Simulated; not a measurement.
# Cu2O4Ca4Cl4, a composed functional +U: a self-consistent calculation at fixed positions

Program: an electronic-structure code (development build), plane waves with its own PAW datasets. The cell is strained, with displaced atoms. It was generated, and needn't be a real material.

## Input

Lengths are in Å, energies in eV and positions fractional. Keys for the starting density, mixing and convergence are left out.

```yaml
crystal:
  lattice:
    - [0.010841, 7.792414, 0.01489]
    - [3.911089, 0.00542, 0.005329]
    - [1.947933, 1.936395, -7.568711]
  atoms:
    - { symbol: Cu, position: [0.99918, 0.018296, 0.003468], spin: 1.0 }
    - { symbol: Cu, position: [0.494441, 0.030402, 0.983397], spin: 1.0 }
    - { symbol: O, position: [0.254591, 0.98329, 0.966983] }
    - { symbol: O, position: [0.740092, 0.024281, 0.022114] }
    - { symbol: O, position: [0.000782, 0.485358, 0.00975] }
    - { symbol: O, position: [0.500397, 0.523569, 0.003803] }
    - { symbol: Ca, position: [0.205587, 0.442124, 0.191951] }
    - { symbol: Ca, position: [0.667221, 0.389196, 0.226073] }
    - { symbol: Ca, position: [0.304091, 0.62077, 0.783666] }
    - { symbol: Ca, position: [0.797566, 0.586852, 0.823302] }
    - { symbol: Cl, position: [0.073806, 0.186615, 0.610467] }
    - { symbol: Cl, position: [0.595422, 0.198079, 0.601163] }
    - { symbol: Cl, position: [0.388174, 0.782104, 0.384657] }
    - { symbol: Cl, position: [0.902884, 0.767827, 0.368469] }
kpoints:
  mp_grid: { grid: [3, 5, 3], shift: [0.5, 0.0, 0.5] }
magnetization:
  spin_polarized: true
scf:
  occupations: { method: fermi_dirac }
hamiltonian:
  pseudopotentials: { kind: paw }
  xc: { exchange: { rpbe: 0.71, pbe: 0.29 }, correlation: pbe }
  hubbard:
    sites: [{ species: Cu, l: d, u_eff: 1.29 }]
    projectors: all-electron-ortho-atomic
basis:
  ecutwfc: 420
```

## Result

- Free energy: -27157.3492 eV per cell, -1939.8107 eV per atom (its zero depends on the PAW datasets)
- Energy extrapolated to zero smearing: -27157.3166 eV per cell
- Valence electrons: 130
- k-points at the start of the run: 23
- Spin: collinear, with every site's spin moment under 0.01 μB

Electrons near each atom are the smooth valence density's integral over a sphere (radii in Å: Cu 1.40, O 0.95, Ca 1.40, Cl 1.28). The spheres may overlap, only waves up to 11 Å⁻¹ are summed, and the values aren't ionic charges.

| Atom | Electrons |
|---|---|
| Cu 1 | 19.14 |
| Cu 2 | 19.11 |
| O 3 | 5.70 |
| O 4 | 5.66 |
| O 5 | 5.69 |
| O 6 | 5.70 |
| Ca 7 | 8.49 |
| Ca 8 | 8.43 |
| Ca 9 | 8.47 |
| Ca 10 | 8.49 |
| Cl 11 | 6.24 |
| Cl 12 | 6.25 |
| Cl 13 | 6.27 |
| Cl 14 | 6.25 |

Long-wave Fourier components of the smooth valence density, as its integral over the cell times exp(-iG·r), in electrons:

| h k l | d, Å | Re | Im |
|---|---|---|---|
| 0 0 1 | 7.575 | 50.1 | -0.11 |
| 1 0 0 | 7.554 | -1.95 | -0.96 |
| 1 0 1 | 6.158 | 2.16 | -1.53 |
| 1 0 -1 | 4.793 | -1.75 | 0.66 |
| 0 1 0 | 3.789 | 14.1 | -2.89 |
| 0 0 2 | 3.788 | 32.1 | 4.23 |
| 0 1 1 | 3.784 | 18.7 | 0.74 |
| 1 0 2 | 3.778 | 0.66 | -3.31 |
| 2 0 0 | 3.777 | 18.8 | 0.42 |
| 2 0 1 | 3.770 | 15.0 | 1.46 |
| 1 1 1 | 3.475 | 4.14 | -2.10 |
| 1 -1 0 | 3.469 | -3.78 | -1.11 |
| 1 1 0 | 3.311 | 4.63 | 0.91 |
| 1 -1 -1 | 3.299 | -1.24 | 1.50 |

This state isn't known to be the ground state.
